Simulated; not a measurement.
# BaDy2CoO5, PBE: a self-consistent calculation at fixed positions

Program: an electronic-structure code (development build), plane waves with its own PAW datasets. The cell is strained, with displaced atoms. It was generated, and needn't be a real material. It carries a charge of +1 e.

## Input

Lengths are in Å, energies in eV and positions fractional. Keys for the starting density, mixing and convergence are left out.

```yaml
crystal:
  lattice:
    - [-0.031685, 5.708515, -0.064805]
    - [3.627294, -0.02052, -0.016869]
    - [1.823667, 2.908345, -5.676794]
  atoms:
    - { symbol: Ba, position: [0.015235, 0.001713, 0.967751] }
    - { symbol: Dy, position: [0.717746, 0.256676, 0.575815] }
    - { symbol: Dy, position: [0.286345, 0.859432, 0.3952] }
    - { symbol: Co, position: [0.499525, 0.549523, 0.988335] }
    - { symbol: O, position: [0.511758, 0.074653, 0.987273] }
    - { symbol: O, position: [0.150643, 0.351379, 0.255529] }
    - { symbol: O, position: [0.609053, 0.372165, 0.276672] }
    - { symbol: O, position: [0.884786, 0.663016, 0.68246] }
    - { symbol: O, position: [0.390579, 0.671407, 0.70977] }
kpoints:
  mp_grid: { grid: [4, 5, 3], shift: [0.5, 0.5, 0.0] }
magnetization:
  spin_polarized: true
scf:
  occupations: { method: methfessel_paxton, width: 0.0448 }
hamiltonian:
  pseudopotentials: { kind: paw }
  xc: pbe
total_charge: 1
basis:
  ecutwfc: 420
```

## Result

- Free energy: -35147.7392 eV per cell, -3905.3044 eV per atom (its zero depends on the PAW datasets)
- Energy extrapolated to zero smearing: -35147.7391 eV per cell
- Valence electrons: 96
- k-points at the start of the run: 30
- Spin: collinear
- Total spin moment of the cell: about 12.8 μB

Electrons near each atom are the smooth valence density's integral over a sphere (radii in Å: Ba 1.40, Dy 1.40, Co 1.39, O 0.95). The spheres may overlap, only waves up to 11 Å⁻¹ are summed, and the values aren't ionic charges. The spin moments are the program's own, from other spheres that don't overlap.

| Atom | Electrons | Spin moment, μB |
|---|---|---|
| Ba 1 | 7.39 | 0.00 |
| Dy 2 | 17.88 | 4.90 |
| Dy 3 | 18.00 | 4.91 |
| Co 4 | 17.56 | 1.86 |
| O 5 | 5.80 | 0.18 |
| O 6 | 5.71 | 0.11 |
| O 7 | 5.63 | 0.14 |
| O 8 | 5.71 | 0.09 |
| O 9 | 5.64 | 0.13 |

Long-wave Fourier components of the smooth valence density, as the integral over the cell of the density times exp(-iG·r), in electrons:

| h k l | d, Å | Re | Im |
|---|---|---|---|
| 0 0 1 | 5.635 | -5.57 | -0.21 |
| 1 0 1 | 5.139 | -26.1 | -1.77 |
| 1 0 0 | 5.045 | -22.1 | -1.01 |
| 0 1 1 | 3.462 | -10.9 | -0.07 |
| 0 1 0 | 3.443 | -7.03 | -0.24 |
| 1 0 2 | 3.171 | 8.64 | 2.01 |
| 1 0 -1 | 3.105 | 5.24 | -2.79 |
| 1 -1 0 | 3.077 | -10.8 | -7.12 |
| 1 1 1 | 3.046 | -11.6 | 6.59 |
| 2 0 1 | 2.854 | 26.3 | 2.10 |
| 0 0 2 | 2.817 | 13.8 | 1.84 |
| 1 -1 1 | 2.705 | 25.8 | 10.1 |
| 1 1 2 | 2.702 | 28.7 | -0.94 |
| 1 -1 -1 | 2.696 | 30.3 | 9.05 |

This state isn't known to be the ground state. An open f shell has many self-consistent states, and a run often ends in a higher one.
